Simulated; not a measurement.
# TeO2La2, PBE with spin-orbit coupling: a self-consistent calculation at fixed positions

Program: an electronic-structure code (development build), plane waves with its own PAW datasets. The cell matches entry 1522145 of the Crystallography Open Database, at 0.984 times its volume per atom.

## Input

Lengths are in Å, energies in eV and positions fractional. Keys for the starting density, mixing and convergence are left out.

```yaml
crystal:
  lattice:
    - [0.0, 4.10121, 0.0]
    - [4.10121, 0.0, 0.0]
    - [2.050605, 2.050605, -6.513235]
  atoms:
    - { symbol: Te, position: [0.0, 0.0, 0.0] }
    - { symbol: O, position: [0.25, 0.75, 0.5] }
    - { symbol: O, position: [0.75, 0.25, 0.5] }
    - { symbol: La, position: [0.34175, 0.34175, 0.3165] }
    - { symbol: La, position: [0.65825, 0.65825, 0.6835] }
kpoints:
  mp_grid: { grid: [5, 5, 3], shift: [0.0, 0.0, 0.5] }
magnetization:
  noncollinear: true
  spin_orbit: true
scf:
  occupations: { method: fermi_dirac }
hamiltonian:
  pseudopotentials: { kind: paw_fr }
  xc: pbe
basis:
  ecutwfc: 420
```

## Result

- Free energy: -20638.3912 eV per cell, -4127.6782 eV per atom (its zero depends on the PAW datasets)
- Energy extrapolated to zero smearing: -20638.3911 eV per cell
- Valence electrons: 50
- k-points at the start of the run: 24
- Spin: spinor wavefunctions, with every site's spin moment under 0.01 μB

Electrons near each atom are the smooth valence density's integral over a sphere (radii in Å: Te 1.40, O 0.95, La 1.40). The spheres may overlap, only waves up to 11 Å⁻¹ are summed, and the values aren't ionic charges.

| Atom | Electrons |
|---|---|
| Te 1 | 14.21 |
| O 2 | 5.71 |
| O 3 | 5.71 |
| La 4 | 8.27 |
| La 5 | 8.27 |

Long-wave Fourier components of the smooth valence density, as its integral over the cell times exp(-iG·r), in electrons:

| h k l | d, Å | Re | Im |
|---|---|---|---|
| 0 0 1 | 6.513 | -4.28 | 0.00 |
| 0 1 0 | 3.912 | 5.24 | 0.00 |
| 0 1 1 | 3.912 | 5.24 | 0.00 |
| 1 0 0 | 3.912 | 5.24 | 0.00 |
| 1 0 1 | 3.912 | 5.24 | 0.00 |
| 0 0 2 | 3.257 | 13.5 | 0.00 |
| 0 1 2 | 2.982 | 17.3 | 0.00 |
| 0 1 -1 | 2.982 | 17.3 | 0.00 |
| 1 0 2 | 2.982 | 17.3 | 0.00 |
| 1 0 -1 | 2.982 | 17.3 | 0.00 |
| 1 1 1 | 2.900 | 7.79 | 0.00 |
| 1 -1 0 | 2.900 | 7.79 | 0.00 |
| 1 1 0 | 2.649 | 14.0 | 0.00 |
| 1 1 2 | 2.649 | 14.0 | 0.00 |

This state isn't known to be the ground state.
